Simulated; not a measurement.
# Pt4Mg2Se6, a composed functional: a self-consistent calculation at fixed positions

Program: an electronic-structure code (development build), plane waves with its own PAW datasets. The cell is a slab in vacuum. It was generated, and needn't be a real material.

## Input

Lengths are in Å, energies in eV and positions fractional. Keys for the starting density, mixing and convergence are left out.

```yaml
crystal:
  lattice:
    - [7.160106, 0.0, 0.0]
    - [-0.021738, -5.173621, 0.0]
    - [0.0, 0.0, 23.16092815]
  atoms:
    - { symbol: Pt, position: [0.004285, 0.943375, 0.56667653] }
    - { symbol: Pt, position: [0.457315, 0.997982, 0.56010904] }
    - { symbol: Pt, position: [0.000882, 0.978459, 0.4179965] }
    - { symbol: Pt, position: [0.511059, 0.001267, 0.42376947] }
    - { symbol: Mg, position: [0.325186, 0.301134, 0.4668632] }
    - { symbol: Mg, position: [0.683669, 0.611154, 0.36699738] }
    - { symbol: Se, position: [0.824935, 0.277806, 0.61993007] }
    - { symbol: Se, position: [0.834014, 0.337118, 0.45356152] }
    - { symbol: Se, position: [0.363496, 0.267714, 0.63300262] }
    - { symbol: Se, position: [0.171421, 0.794196, 0.49769308] }
    - { symbol: Se, position: [0.638423, 0.780157, 0.50795575] }
    - { symbol: Se, position: [0.203363, 0.728806, 0.37120971] }
kpoints:
  mp_grid: { grid: [3, 4, 1], shift: [0.0, 0.0, 0.0] }
magnetization:
  spin_polarized: false
scf:
  occupations: { method: fermi_dirac, width: 0.0211 }
  lower_state_search: "off"
hamiltonian:
  pseudopotentials: { kind: paw }
  xc: { exchange: { slater: 0.88, b88: 0.12 }, correlation: lda }
efield:
  axis: 3
  dipole_correction: true
  amplitude: 0.209
basis:
  ecutwfc: 420
```

## Result

- Free energy: -85379.5501 eV per cell, -7114.9625 eV per atom (its zero depends on the PAW datasets)
- Energy extrapolated to zero smearing: -85379.5438 eV per cell
- Valence electrons: 188
- k-points at the start of the run: 7
- Spin: not polarised

Electrons near each atom are the smooth valence density's integral over a sphere (radii in Å: Pt 1.40, Mg 1.40, Se 1.40). The spheres may overlap, only waves up to 11 Å⁻¹ are summed, and the values aren't ionic charges.

| Atom | Electrons |
|---|---|
| Pt 1 | 17.03 |
| Pt 2 | 17.29 |
| Pt 3 | 17.23 |
| Pt 4 | 16.97 |
| Mg 5 | 9.07 |
| Mg 6 | 8.72 |
| Se 7 | 14.68 |
| Se 8 | 14.98 |
| Se 9 | 14.86 |
| Se 10 | 15.50 |
| Se 11 | 15.43 |
| Se 12 | 15.11 |

Long-wave Fourier components of the smooth valence density, as its integral over the cell times exp(-iG·r), in electrons:

| h k l | d, Å | Re | Im |
|---|---|---|---|
| 0 0 1 | 23.161 | -161 | -5.43 |
| 0 0 2 | 11.581 | 93.5 | 9.86 |
| 0 0 3 | 7.720 | -21.2 | -12.5 |
| 1 0 0 | 7.160 | -0.89 | -4.76 |
| 1 0 1 | 6.841 | -1.03 | -1.51 |
| 1 0 -1 | 6.841 | 2.00 | 7.50 |
| 1 0 2 | 6.090 | 1.57 | 6.89 |
| 1 0 -2 | 6.090 | -1.66 | -5.61 |
| 0 0 4 | 5.790 | -24.6 | 12.9 |
| 1 0 3 | 5.250 | 1.45 | -7.34 |
| 1 0 -3 | 5.250 | 0.74 | 2.05 |
| 0 1 0 | 5.174 | 43.4 | 6.11 |
| 0 1 1 | 5.049 | -14.9 | -5.24 |
| 0 1 -1 | 5.049 | -67.5 | -11.0 |

This state isn't known to be the ground state.
